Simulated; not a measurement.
# PrB6, PBE: a self-consistent calculation at fixed positions

Program: an electronic-structure code (development build), plane waves with its own PAW datasets. The cell matches entry 5910067 of the Crystallography Open Database, at 1.023 times its volume per atom.

## Input

Lengths are in Å, energies in eV and positions fractional. Keys for the starting density, mixing and convergence are left out.

```yaml
crystal:
  lattice:
    - [4.15241705, 0.0, 0.0]
    - [0.0, 4.15241705, 0.0]
    - [0.0, 0.0, 4.15241705]
  atoms:
    - { symbol: Pr, position: [0.0, 0.0, 0.0] }
    - { symbol: B, position: [0.5, 0.5, 0.207] }
    - { symbol: B, position: [0.5, 0.5, 0.793] }
    - { symbol: B, position: [0.207, 0.5, 0.5] }
    - { symbol: B, position: [0.793, 0.5, 0.5] }
    - { symbol: B, position: [0.5, 0.207, 0.5] }
    - { symbol: B, position: [0.5, 0.793, 0.5] }
kpoints:
  mp_grid: { grid: [4, 4, 4], shift: [0.0, 0.0, 0.0] }
magnetization:
  spin_polarized: true
scf:
  occupations: { method: fermi_dirac }
hamiltonian:
  pseudopotentials: { kind: paw }
  xc: pbe
basis:
  ecutwfc: 420
```

## Result

- Free energy: -7873.6227 eV per cell, -1124.8032 eV per atom (its zero depends on the PAW datasets)
- Energy extrapolated to zero smearing: -7873.5444 eV per cell
- Valence electrons: 31
- k-points at the start of the run: 36 (the crystal's symmetry wasn't imposed)
- Spin: collinear
- Total spin moment of the cell: about 2.4 μB

Electrons near each atom are the smooth valence density's integral over a sphere (radii in Å: Pr 1.40, B 1.15). The spheres may overlap, only waves up to 11 Å⁻¹ are summed, and the values aren't ionic charges. The spin moments are the program's own, from other spheres that don't overlap.

| Atom | Electrons | Spin moment, μB |
|---|---|---|
| Pr 1 | 10.40 | 2.21 |
| B 2 | 3.65 | 0.00 |
| B 3 | 3.65 | 0.00 |
| B 4 | 3.65 | 0.00 |
| B 5 | 3.65 | 0.00 |
| B 6 | 3.65 | 0.00 |
| B 7 | 3.65 | 0.00 |

Long-wave Fourier components of the smooth valence density, as its integral over the cell times exp(-iG·r), in electrons:

| h k l | d, Å | Re | Im |
|---|---|---|---|
| 0 0 1 | 4.152 | 0.96 | 0.00 |
| 0 1 0 | 4.152 | 0.96 | 0.00 |
| 1 0 0 | 4.152 | 0.96 | 0.00 |
| 0 1 1 | 2.936 | 6.75 | 0.00 |
| 0 1 -1 | 2.936 | 6.75 | 0.00 |
| 1 0 1 | 2.936 | 6.75 | 0.00 |
| 1 0 -1 | 2.936 | 6.75 | 0.00 |
| 1 1 0 | 2.936 | 6.75 | 0.00 |
| 1 -1 0 | 2.936 | 6.75 | 0.00 |
| 1 1 1 | 2.397 | 5.44 | 0.00 |
| 1 1 -1 | 2.397 | 5.44 | 0.00 |
| 1 -1 1 | 2.397 | 5.44 | 0.00 |
| 1 -1 -1 | 2.397 | 5.44 | 0.00 |
| 0 0 2 | 2.076 | 4.20 | 0.00 |

This state isn't known to be the ground state. An open f shell has many self-consistent states, and a run often ends in a higher one.
